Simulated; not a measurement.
# Nb6Pb2, r2SCAN +U: a self-consistent calculation at fixed positions

Program: an electronic-structure code (development build), plane waves with its own PAW datasets. The cell matches entry 1522362 of the Crystallography Open Database, at 0.981 times its volume per atom.

## Input

Lengths are in Å, energies in eV and positions fractional. Keys for the starting density, mixing and convergence are left out.

```yaml
crystal:
  lattice:
    - [5.284644, 0.0, 0.0]
    - [0.0, 5.284644, 0.0]
    - [0.0, 0.0, 5.284644]
  atoms:
    - { symbol: Nb, position: [0.25, 0.0, 0.5] }
    - { symbol: Nb, position: [0.5, 0.75, 0.0] }
    - { symbol: Nb, position: [0.75, 0.0, 0.5] }
    - { symbol: Nb, position: [0.5, 0.25, 0.0] }
    - { symbol: Nb, position: [0.0, 0.5, 0.75] }
    - { symbol: Nb, position: [0.0, 0.5, 0.25] }
    - { symbol: Pb, position: [0.0, 0.0, 0.0] }
    - { symbol: Pb, position: [0.5, 0.5, 0.5] }
kpoints:
  mp_grid: { grid: [4, 4, 4], shift: [0.0, 0.0, 0.0] }
magnetization:
  spin_polarized: false
scf:
  occupations: { method: fermi_dirac }
  lower_state_search: "off"
hamiltonian:
  pseudopotentials: { kind: paw }
  xc: r2scan
  hubbard:
    projectors: all-electron-ortho-atomic
    sites: [{ species: Nb, l: d, u_eff: 0.86 }]
basis:
  ecutwfc: 500
```

## Result

- Free energy: -51217.0436 eV per cell, -6402.1305 eV per atom (its zero depends on the PAW datasets)
- Energy extrapolated to zero smearing: -51216.9089 eV per cell
- Valence electrons: 106
- k-points at the start of the run: 10
- Spin: not polarised

Electrons near each atom are the smooth valence density's integral over a sphere (radii in Å: Nb 1.40, Pb 1.40). The spheres may overlap, only waves up to 11 Å⁻¹ are summed, and the values aren't ionic charges.

| Atom | Electrons |
|---|---|
| Nb 1 | 11.45 |
| Nb 2 | 11.45 |
| Nb 3 | 11.45 |
| Nb 4 | 11.45 |
| Nb 5 | 11.45 |
| Nb 6 | 11.45 |
| Pb 7 | 12.49 |
| Pb 8 | 12.49 |

Eigenvalues of the Hubbard occupation matrices (for one spin):

- Nb 1 4d: 0.38 0.40 0.40 0.50 0.51
- Nb 2 4d: 0.38 0.40 0.40 0.50 0.51
- Nb 3 4d: 0.38 0.40 0.40 0.50 0.51
- Nb 4 4d: 0.38 0.40 0.40 0.50 0.51
- Nb 5 4d: 0.38 0.40 0.40 0.50 0.51
- Nb 6 4d: 0.38 0.40 0.40 0.50 0.51

Long-wave Fourier components of the smooth valence density, as its integral over the cell times exp(-iG·r), in electrons:

| h k l | d, Å | Re | Im |
|---|---|---|---|
| 0 1 1 | 3.737 | 1.47 | 0.00 |
| 0 1 -1 | 3.737 | 1.47 | 0.00 |
| 1 0 1 | 3.737 | 1.47 | 0.00 |
| 1 0 -1 | 3.737 | 1.47 | 0.00 |
| 1 1 0 | 3.737 | 1.47 | 0.00 |
| 1 -1 0 | 3.737 | 1.47 | 0.00 |
| 0 0 2 | 2.642 | 24.6 | 0.00 |
| 0 2 0 | 2.642 | 24.6 | 0.00 |
| 2 0 0 | 2.642 | 24.6 | 0.00 |
| 0 1 2 | 2.363 | 19.5 | 0.00 |
| 0 1 -2 | 2.363 | 19.5 | 0.00 |
| 0 2 1 | 2.363 | -19.5 | 0.00 |
| 0 2 -1 | 2.363 | -19.5 | 0.00 |
| 1 0 2 | 2.363 | -19.5 | 0.00 |

This state isn't known to be the ground state.
